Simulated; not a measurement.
# Nb2O7K2Cr, revPBE: a self-consistent calculation at fixed positions

Program: an electronic-structure code (development build), plane waves with its own PAW datasets. The cell is a slab in vacuum. It was generated, and needn't be a real material.

## Input

Lengths are in Å, energies in eV and positions fractional. Keys for the starting density, mixing and convergence are left out.

```yaml
crystal:
  lattice:
    - [3.891736, 0.0, 0.0]
    - [1.975073, 10.839765, 0.0]
    - [0.0, 0.0, 20.34326462]
  atoms:
    - { symbol: Nb, position: [0.355123, 0.210374, 0.4250829] }
    - { symbol: Nb, position: [0.575892, 0.819995, 0.45983796] }
    - { symbol: O, position: [0.646908, 0.660208, 0.4877097] }
    - { symbol: O, position: [0.302738, 0.378289, 0.41782871] }
    - { symbol: O, position: [0.517839, 0.022339, 0.43681503] }
    - { symbol: O, position: [0.575572, 0.881704, 0.5561371] }
    - { symbol: O, position: [0.065458, 0.834122, 0.45590107] }
    - { symbol: O, position: [0.402248, 0.225187, 0.53268345] }
    - { symbol: O, position: [0.898888, 0.191894, 0.43450625] }
    - { symbol: K, position: [0.139999, 0.669336, 0.58217129] }
    - { symbol: K, position: [0.792235, 0.423493, 0.50285325] }
    - { symbol: Cr, position: [0.000783, 0.037652, 0.53441504] }
kpoints:
  mp_grid: { grid: [5, 2, 1], shift: [0.0, 0.5, 0.0] }
magnetization:
  spin_polarized: false
scf:
  occupations: { method: fermi_dirac }
  lower_state_search: "off"
hamiltonian:
  pseudopotentials: { kind: paw }
  xc: revpbe
efield:
  axis: 3
  dipole_correction: true
  amplitude: -0.068
basis:
  ecutwfc: 420
```

## Result

- Free energy: -19557.2426 eV per cell, -1629.7702 eV per atom (its zero depends on the PAW datasets)
- Energy extrapolated to zero smearing: -19556.9905 eV per cell
- Valence electrons: 100
- k-points at the start of the run: 5
- Spin: not polarised

Electrons near each atom are the smooth valence density's integral over a sphere (radii in Å: Nb 1.40, O 0.95, K 1.40, Cr 1.40). The spheres may overlap, only waves up to 11 Å⁻¹ are summed, and the values aren't ionic charges.

| Atom | Electrons |
|---|---|
| Nb 1 | 12.04 |
| Nb 2 | 11.93 |
| O 3 | 5.71 |
| O 4 | 5.67 |
| O 5 | 5.60 |
| O 6 | 5.52 |
| O 7 | 5.76 |
| O 8 | 5.45 |
| O 9 | 5.78 |
| K 10 | 7.82 |
| K 11 | 7.88 |
| Cr 12 | 12.41 |

Long-wave Fourier components of the smooth valence density, as its integral over the cell times exp(-iG·r), in electrons:

| h k l | d, Å | Re | Im |
|---|---|---|---|
| 0 0 1 | 20.343 | -93.2 | -8.02 |
| 0 1 0 | 10.840 | 18.5 | -2.83 |
| 0 0 2 | 10.172 | 74.6 | 14.0 |
| 0 1 1 | 9.566 | -25.9 | 0.45 |
| 0 1 -1 | 9.566 | -9.39 | 3.58 |
| 0 1 2 | 7.417 | 28.2 | 2.66 |
| 0 1 -2 | 7.417 | 1.71 | -2.36 |
| 0 0 3 | 6.781 | -49.2 | -16.5 |
| 0 1 3 | 5.749 | -23.8 | -5.35 |
| 0 1 -3 | 5.749 | 2.35 | -0.47 |
| 0 2 0 | 5.420 | -12.8 | 1.51 |
| 0 2 1 | 5.237 | 15.0 | 3.32 |
| 0 2 -1 | 5.237 | 7.43 | -6.96 |
| 0 0 4 | 5.086 | 23.0 | 15.2 |

This state isn't known to be the ground state.
